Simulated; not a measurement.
# CuPO4, PBE0: a self-consistent calculation at fixed positions

Program: an electronic-structure code (development build), plane waves with its own PAW datasets. The cell is a known structure type with other elements put in, at an estimated volume. It was generated, and needn't be a real material.

## Input

Lengths are in Å, energies in eV and positions fractional. Keys for the starting density, mixing and convergence are left out.

```yaml
crystal:
  lattice:
    - [-2.4063154, 2.4063154, 3.27457424]
    - [2.4063154, -2.4063154, 3.27457424]
    - [2.4063154, 2.4063154, -3.27457424]
  atoms:
    - { symbol: Cu, position: [0.0, 0.0, 0.0], spin: 1.0 }
    - { symbol: P, position: [0.25, 0.75, 0.5], spin: 0.0 }
    - { symbol: O, position: [0.368, 0.3899, 0.4979], spin: 0.0 }
    - { symbol: O, position: [0.6101, 0.108, 0.9781], spin: 0.0 }
    - { symbol: O, position: [0.892, 0.8701, 0.5021], spin: 0.0 }
    - { symbol: O, position: [0.1299, 0.632, 0.0219], spin: 0.0 }
kpoints:
  mp_grid: { grid: [5, 5, 5], shift: [0, 0, 0] }
magnetization:
  spin_polarized: true
scf:
  occupations: { method: fermi_dirac }
hamiltonian:
  pseudopotentials: { kind: paw }
  xc: pbe0
total_charge: -1
basis:
  ecutwfc: 420
```

## Result

- Free energy: -9638.7490 eV per cell, -1606.4582 eV per atom (its zero depends on the PAW datasets)
- Energy extrapolated to zero smearing: -9638.7490 eV per cell
- Valence electrons: 49
- k-points at the start of the run: 21
- Spin: collinear
- Total spin moment of the cell: about 1.0 μB

Electrons near each atom are the smooth valence density's integral over a sphere (radii in Å: Cu 1.40, P 1.39, O 0.95). The spheres may overlap, only waves up to 11 Å⁻¹ are summed, and the values aren't ionic charges. The spin moments are the program's own, from other spheres that don't overlap.

| Atom | Electrons | Spin moment, μB |
|---|---|---|
| Cu 1 | 19.45 | 0.72 |
| P 2 | 5.79 | 0.00 |
| O 3 | 5.68 | 0.06 |
| O 4 | 5.68 | 0.06 |
| O 5 | 5.68 | 0.06 |
| O 6 | 5.68 | 0.06 |

Long-wave Fourier components of the smooth valence density, as its integral over the cell times exp(-iG·r), in electrons:

| h k l | d, Å | Re | Im |
|---|---|---|---|
| 0 1 0 | 3.878 | 15.8 | 3.32 |
| 0 1 -1 | 3.878 | 15.8 | -3.32 |
| 1 0 0 | 3.878 | 15.8 | -3.32 |
| 1 0 -1 | 3.878 | 15.8 | 3.32 |
| 0 0 1 | 3.403 | 13.3 | 0.00 |
| 1 -1 0 | 3.403 | 13.3 | 0.00 |
| 1 1 -1 | 3.275 | 11.9 | 0.00 |
| 1 -1 1 | 2.406 | -1.11 | 0.00 |
| 1 -1 -1 | 2.406 | -1.11 | 0.00 |
| 0 2 -1 | 2.360 | 13.5 | -14.6 |
| 1 1 0 | 2.360 | 13.5 | 14.6 |
| 1 1 -2 | 2.360 | 13.5 | 14.6 |
| 2 0 -1 | 2.360 | 13.5 | -14.6 |
| 1 0 1 | 2.045 | 10.3 | -0.10 |

This state isn't known to be the ground state.
